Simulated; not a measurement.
# Tl3Au3Pd3, PBE: a self-consistent calculation at fixed positions

Program: an electronic-structure code (development build), plane waves with its own PAW datasets. The cell is a known structure type with other elements put in, at an estimated volume. It was generated, and needn't be a real material.

## Input

Lengths are in Å, energies in eV and positions fractional. Keys for the starting density, mixing and convergence are left out.

```yaml
crystal:
  lattice:
    - [7.394761, 0.0, 0.0]
    - [-3.69738, 6.404052, 0.0]
    - [0.0, 0.0, 3.545118]
  atoms:
    - { symbol: Tl, position: [0.245, 0.0, 0.0] }
    - { symbol: Tl, position: [0.755, 0.755, 0.0] }
    - { symbol: Tl, position: [0.0, 0.245, 0.0] }
    - { symbol: Au, position: [0.585, 0.0, 0.5] }
    - { symbol: Au, position: [0.415, 0.415, 0.5] }
    - { symbol: Au, position: [0.0, 0.585, 0.5] }
    - { symbol: Pd, position: [0.3333, 0.6667, 0.0] }
    - { symbol: Pd, position: [0.6667, 0.3333, 0.0] }
    - { symbol: Pd, position: [0.0, 0.0, 0.5] }
kpoints:
  mp_grid: { grid: [3, 3, 5], shift: [0.0, 0.0, 0.0] }
magnetization:
  spin_polarized: false
scf:
  occupations: { method: fermi_dirac }
  lower_state_search: "off"
hamiltonian:
  pseudopotentials: { kind: paw }
  xc: pbe
basis:
  ecutwfc: 420
```

## Result

- Free energy: -94697.5486 eV per cell, -10521.9498 eV per atom (its zero depends on the PAW datasets)
- Energy extrapolated to zero smearing: -94697.4955 eV per cell
- Valence electrons: 150
- k-points at the start of the run: 12
- Spin: not polarised

Electrons near each atom are the smooth valence density's integral over a sphere (radii in Å: Tl 1.40, Au 1.40, Pd 1.40). The spheres may overlap, only waves up to 11 Å⁻¹ are summed, and the values aren't ionic charges.

| Atom | Electrons |
|---|---|
| Tl 1 | 11.49 |
| Tl 2 | 11.50 |
| Tl 3 | 11.49 |
| Au 4 | 17.79 |
| Au 5 | 17.79 |
| Au 6 | 17.79 |
| Pd 7 | 17.25 |
| Pd 8 | 17.25 |
| Pd 9 | 17.85 |

Long-wave Fourier components of the smooth valence density, as its integral over the cell times exp(-iG·r), in electrons:

| h k l | d, Å | Re | Im |
|---|---|---|---|
| 1 0 0 | 6.404 | -0.51 | 0.00 |
| 0 1 0 | 6.404 | -0.51 | 0.00 |
| 1 -1 0 | 6.404 | -0.53 | 0.00 |
| 1 1 0 | 3.697 | 15.5 | 9.77 |
| 2 -1 0 | 3.697 | 15.5 | -9.77 |
| 1 -2 0 | 3.697 | 15.5 | 9.77 |
| 0 0 1 | 3.545 | -2.71 | 0.00 |
| 2 0 0 | 3.202 | 17.0 | 0.00 |
| 0 2 0 | 3.202 | 17.0 | 0.00 |
| 2 -2 0 | 3.202 | 17.0 | 0.00 |
| 1 0 1 | 3.102 | -7.63 | 0.00 |
| 1 0 -1 | 3.102 | -7.63 | 0.00 |
| 0 1 1 | 3.102 | -7.63 | 0.00 |
| 0 1 -1 | 3.102 | -7.63 | 0.00 |

This state isn't known to be the ground state.
